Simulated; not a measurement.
# C2CuRb, a composed functional: a self-consistent calculation at fixed positions

Program: an electronic-structure code (development build), plane waves with its own PAW datasets. The cell is strained, with displaced atoms. It was generated, and needn't be a real material.

## Input

Lengths are in Å, energies in eV and positions fractional. Keys for the starting density, mixing and convergence are left out.

```yaml
crystal:
  lattice:
    - [4.519346, 0.083265, 0.048992]
    - [0.083265, 4.578532, 0.036616]
    - [0.054008, 0.040365, 4.952437]
  atoms:
    - { symbol: C, position: [0.041473, 0.029051, 0.375092] }
    - { symbol: C, position: [0.963088, 0.025007, 0.639761] }
    - { symbol: Cu, position: [0.978228, 0.982368, 0.002461], spin: 1.0 }
    - { symbol: Rb, position: [0.470898, 0.457372, 0.48402] }
kpoints:
  mp_grid: { grid: [2, 2, 2], shift: [0, 0, 0] }
magnetization:
  spin_polarized: true
scf:
  occupations: { method: fermi_dirac, width: 0.0181 }
hamiltonian:
  pseudopotentials: { kind: paw }
  xc: { exchange: pbe, correlation: pbe, exx: { coeff: 0.347 } }
basis:
  ecutwfc: 420
```

## Result

The hybrid ran on the mesh above. Its free energy and density were then corrected to a 4×4×4 mesh, by adding the change that a PBE run showed between the two meshes.

- Free energy: -10394.7611 eV per cell, -2598.6903 eV per atom (its zero depends on the PAW datasets)
- Valence electrons: 36
- k-points at the start of the run: 8
- Spin: collinear, with every site's spin moment under 0.01 μB

Electrons near each atom are the smooth valence density's integral over a sphere (radii in Å: C 1.06, Cu 1.40, Rb 1.40). The spheres may overlap, only waves up to 11 Å⁻¹ are summed, and the values aren't ionic charges.

| Atom | Electrons |
|---|---|
| C 1 | 4.05 |
| C 2 | 4.10 |
| Cu 3 | 18.99 |
| Rb 4 | 7.45 |

Long-wave Fourier components of the smooth valence density, as its integral over the cell times exp(-iG·r), in electrons:

| h k l | d, Å | Re | Im |
|---|---|---|---|
| 0 0 1 | 4.951 | 5.98 | -0.70 |
| 0 1 0 | 4.576 | 17.2 | -0.89 |
| 1 0 0 | 4.516 | 16.9 | 1.07 |
| 0 1 1 | 3.387 | 16.3 | 3.92 |
| 1 0 1 | 3.373 | 15.4 | 3.45 |
| 0 1 -1 | 3.335 | 16.4 | 3.09 |
| 1 0 -1 | 3.302 | 17.3 | 2.59 |
| 1 1 0 | 3.274 | 23.7 | 4.79 |
| 1 -1 0 | 3.158 | 24.1 | 0.76 |
| 1 1 1 | 2.765 | 7.06 | 2.07 |
| 1 1 -1 | 2.698 | 8.21 | 2.61 |
| 1 -1 1 | 2.667 | 7.01 | -0.27 |
| 1 -1 -1 | 2.657 | 8.45 | 0.86 |
| 0 0 2 | 2.476 | 15.9 | 0.28 |

This state isn't known to be the ground state.
